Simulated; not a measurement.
# Br4Se4, a composed functional: a self-consistent calculation at fixed positions

Program: an electronic-structure code (development build), plane waves with its own PAW datasets. The cell is a known structure type with other elements put in, at an estimated volume, with no exact symmetry. It was generated, and needn't be a real material.

## Input

Lengths are in Å, energies in eV and positions fractional. Keys for the starting density, mixing and convergence are left out.

```yaml
crystal:
  lattice:
    - [-14.14138226, -0.02969663, -0.16391443]
    - [0.02439391, -3.49261951, 2.71487657]
    - [0.03933729, 3.46172069, 2.67488638]
  atoms:
    - { symbol: Br, position: [0.848029, 0.944344, 0.047043] }
    - { symbol: Br, position: [0.169171, 0.057347, 0.93403] }
    - { symbol: Br, position: [0.668578, 0.400253, 0.59666] }
    - { symbol: Br, position: [0.338354, 0.578109, 0.474795] }
    - { symbol: Se, position: [0.959341, 0.200609, 0.41248] }
    - { symbol: Se, position: [0.046591, 0.404455, 0.183923] }
    - { symbol: Se, position: [0.543431, 0.674652, 0.923102] }
    - { symbol: Se, position: [0.451541, 0.875668, 0.662532] }
kpoints:
  mp_grid: { grid: [2, 4, 4], shift: [0.0, 0.5, 0.0] }
magnetization:
  spin_polarized: false
scf:
  occupations: { method: fermi_dirac }
  lower_state_search: "off"
hamiltonian:
  pseudopotentials: { kind: paw }
  xc: { exchange: b88, correlation: lda }
basis:
  ecutwfc: 420
```

## Result

- Free energy: -33410.7327 eV per cell, -4176.3416 eV per atom (its zero depends on the PAW datasets)
- Energy extrapolated to zero smearing: -33410.7326 eV per cell
- Valence electrons: 92
- k-points at the start of the run: 16
- Spin: not polarised

Electrons near each atom are the smooth valence density's integral over a sphere (radii in Å: Br 1.40, Se 1.40). The spheres may overlap, only waves up to 11 Å⁻¹ are summed, and the values aren't ionic charges.

| Atom | Electrons |
|---|---|
| Br 1 | 6.12 |
| Br 2 | 6.07 |
| Br 3 | 6.05 |
| Br 4 | 6.34 |
| Se 5 | 15.56 |
| Se 6 | 15.50 |
| Se 7 | 15.26 |
| Se 8 | 15.60 |

Long-wave Fourier components of the smooth valence density, as its integral over the cell times exp(-iG·r), in electrons:

| h k l | d, Å | Re | Im |
|---|---|---|---|
| 1 0 0 | 14.138 | 0.43 | -1.24 |
| 2 0 0 | 7.069 | 38.6 | 0.52 |
| 3 0 0 | 4.713 | 0.99 | -0.91 |
| 0 1 0 | 4.283 | -2.56 | 0.40 |
| 0 0 1 | 4.236 | -0.70 | 0.83 |
| 1 -1 0 | 4.118 | -3.29 | 37.3 |
| 1 1 0 | 4.081 | 0.67 | -37.8 |
| 1 0 -1 | 4.081 | -1.65 | 35.4 |
| 1 0 1 | 4.034 | -2.05 | -32.7 |
| 2 -1 0 | 3.689 | 0.64 | 13.8 |
| 2 0 -1 | 3.668 | 0.50 | -14.2 |
| 2 1 0 | 3.638 | -6.03 | 15.9 |
| 2 0 1 | 3.600 | -2.00 | -19.5 |
| 4 0 0 | 3.535 | 12.0 | 1.21 |

This state isn't known to be the ground state.
